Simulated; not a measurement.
# Br8Cd4, PBE: a self-consistent calculation at fixed positions

Program: an electronic-structure code (development build), plane waves with its own PAW datasets. The cell is strained, with displaced atoms. It was generated, and needn't be a real material.

## Input

Lengths are in Å, energies in eV and positions fractional. Keys for the starting density, mixing and convergence are left out.

```yaml
crystal:
  lattice:
    - [5.987045, 3.254846, -0.033639]
    - [-2.208983, 3.624294, 0.073786]
    - [-0.169306, 0.17081, 13.147562]
  atoms:
    - { symbol: Br, position: [0.187132, 0.520499, 0.999134] }
    - { symbol: Br, position: [0.673783, 0.011474, 0.000866] }
    - { symbol: Br, position: [0.339135, 0.006201, 0.504724] }
    - { symbol: Br, position: [0.822743, 0.504619, 0.494394] }
    - { symbol: Cd, position: [0.162452, 0.511491, 0.375174] }
    - { symbol: Cd, position: [0.659386, 0.012044, 0.377542] }
    - { symbol: Cd, position: [0.320037, 0.98358, 0.874979] }
    - { symbol: Cd, position: [0.838285, 0.496191, 0.863221] }
    - { symbol: Br, position: [0.017485, 0.985056, 0.249735] }
    - { symbol: Br, position: [0.495822, 0.481704, 0.251262] }
    - { symbol: Br, position: [0.992385, 0.992011, 0.751608] }
    - { symbol: Br, position: [0.501989, 0.501182, 0.759075] }
kpoints:
  mp_grid: { grid: [3, 4, 2], shift: [0.5, 0.0, 0.5] }
magnetization:
  spin_polarized: false
scf:
  occupations: { method: fermi_dirac }
  lower_state_search: "off"
hamiltonian:
  pseudopotentials: { kind: paw }
  xc: pbe
basis:
  ecutwfc: 420
```

## Result

- Free energy: -55293.3421 eV per cell, -4607.7785 eV per atom (its zero depends on the PAW datasets)
- Energy extrapolated to zero smearing: -55293.3421 eV per cell
- Valence electrons: 136
- k-points at the start of the run: 12
- Spin: not polarised

Electrons near each atom are the smooth valence density's integral over a sphere (radii in Å: Br 1.40, Cd 1.40). The spheres may overlap, only waves up to 11 Å⁻¹ are summed, and the values aren't ionic charges.

| Atom | Electrons |
|---|---|
| Br 1 | 6.04 |
| Br 2 | 6.01 |
| Br 3 | 6.03 |
| Br 4 | 6.04 |
| Cd 5 | 18.50 |
| Cd 6 | 18.50 |
| Cd 7 | 18.54 |
| Cd 8 | 18.53 |
| Br 9 | 6.02 |
| Br 10 | 6.02 |
| Br 11 | 6.06 |
| Br 12 | 6.06 |

Long-wave Fourier components of the smooth valence density, as its integral over the cell times exp(-iG·r), in electrons:

| h k l | d, Å | Re | Im |
|---|---|---|---|
| 0 0 1 | 13.141 | -0.84 | 1.14 |
| 1 0 0 | 6.806 | 0.45 | -1.52 |
| 0 0 2 | 6.571 | -1.95 | 72.8 |
| 1 0 -1 | 6.064 | 2.02 | -3.62 |
| 1 0 1 | 6.023 | -0.17 | -0.26 |
| 1 0 -2 | 4.747 | -3.17 | -2.31 |
| 1 0 2 | 4.708 | -1.60 | -0.10 |
| 0 0 3 | 4.380 | -3.59 | -3.32 |
| 0 1 0 | 4.237 | -0.04 | 1.60 |
| 0 1 1 | 4.074 | -0.72 | 0.79 |
| 0 1 -1 | 3.993 | 1.71 | 1.70 |
| 1 0 -3 | 3.697 | -6.26 | -1.78 |
| 1 -1 0 | 3.679 | -25.9 | -2.70 |
| 1 0 3 | 3.670 | 3.03 | -2.27 |

This state isn't known to be the ground state.
